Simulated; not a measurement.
# Bi2O4Br2Sr2, PBE with spin-orbit coupling: a self-consistent calculation at fixed positions

Program: an electronic-structure code (development build), plane waves with its own PAW datasets. The cell is strained, with displaced atoms. It was generated, and needn't be a real material.

## Input

Lengths are in Å, energies in eV and positions fractional. Keys for the starting density, mixing and convergence are left out.

```yaml
crystal:
  lattice:
    - [5.734511, -0.019639, 0.012144]
    - [2.88909, -6.359249, 0.040983]
    - [-0.011888, 0.030739, -5.540432]
  atoms:
    - { symbol: Bi, position: [0.052821, 0.860287, 0.735686] }
    - { symbol: Bi, position: [0.914946, 0.162067, 0.270117] }
    - { symbol: O, position: [0.273306, 0.963906, 0.996792] }
    - { symbol: O, position: [0.76722, 0.003692, 0.508603] }
    - { symbol: O, position: [0.768769, 0.009053, 0.011153] }
    - { symbol: O, position: [0.274575, 0.000683, 0.507056] }
    - { symbol: Br, position: [0.776108, 0.469303, 0.782048] }
    - { symbol: Br, position: [0.284764, 0.507058, 0.262264] }
    - { symbol: Sr, position: [0.358484, 0.224264, 0.725777] }
    - { symbol: Sr, position: [0.593681, 0.790665, 0.255972] }
kpoints:
  mp_grid: { grid: [4, 3, 3], shift: [0.0, 0.5, 0.5] }
magnetization:
  noncollinear: true
  spin_orbit: true
scf:
  occupations: { method: fermi_dirac }
hamiltonian:
  pseudopotentials: { kind: paw_fr }
  xc: pbe
basis:
  ecutwfc: 420
```

## Result

- Free energy: -39810.3083 eV per cell, -3981.0308 eV per atom (its zero depends on the PAW datasets)
- Energy extrapolated to zero smearing: -39810.3083 eV per cell
- Valence electrons: 88
- k-points at the start of the run: 19
- Spin: spinor wavefunctions, with every site's spin moment under 0.01 μB

Electrons near each atom are the smooth valence density's integral over a sphere (radii in Å: Bi 1.40, O 0.95, Br 1.40, Sr 1.40). The spheres may overlap, only waves up to 11 Å⁻¹ are summed, and the values aren't ionic charges.

| Atom | Electrons |
|---|---|
| Bi 1 | 13.05 |
| Bi 2 | 12.84 |
| O 3 | 5.64 |
| O 4 | 5.79 |
| O 5 | 5.68 |
| O 6 | 5.71 |
| Br 7 | 6.12 |
| Br 8 | 6.11 |
| Sr 9 | 8.18 |
| Sr 10 | 8.20 |

Long-wave Fourier components of the smooth valence density, as the integral over the cell of the density times exp(-iG·r), in electrons:

| h k l | d, Å | Re | Im |
|---|---|---|---|
| 0 1 0 | 6.349 | 29.2 | -1.19 |
| 0 0 1 | 5.540 | -3.24 | 0.16 |
| 1 1 0 | 5.240 | 11.1 | -0.91 |
| 1 0 0 | 5.213 | 9.50 | 0.47 |
| 0 1 -1 | 4.197 | 1.15 | 0.99 |
| 0 1 1 | 4.152 | -5.33 | 2.95 |
| 1 1 -1 | 3.823 | 8.53 | 0.50 |
| 1 0 1 | 3.798 | 7.52 | 4.93 |
| 1 0 -1 | 3.795 | -9.20 | -2.22 |
| 1 1 1 | 3.791 | -7.47 | -3.29 |
| 1 2 0 | 3.417 | 6.65 | 0.32 |
| 1 -1 0 | 3.394 | 5.87 | 2.07 |
| 0 2 0 | 3.175 | 9.84 | 3.84 |
| 1 2 -1 | 2.923 | 30.2 | 0.29 |

This state isn't known to be the ground state.
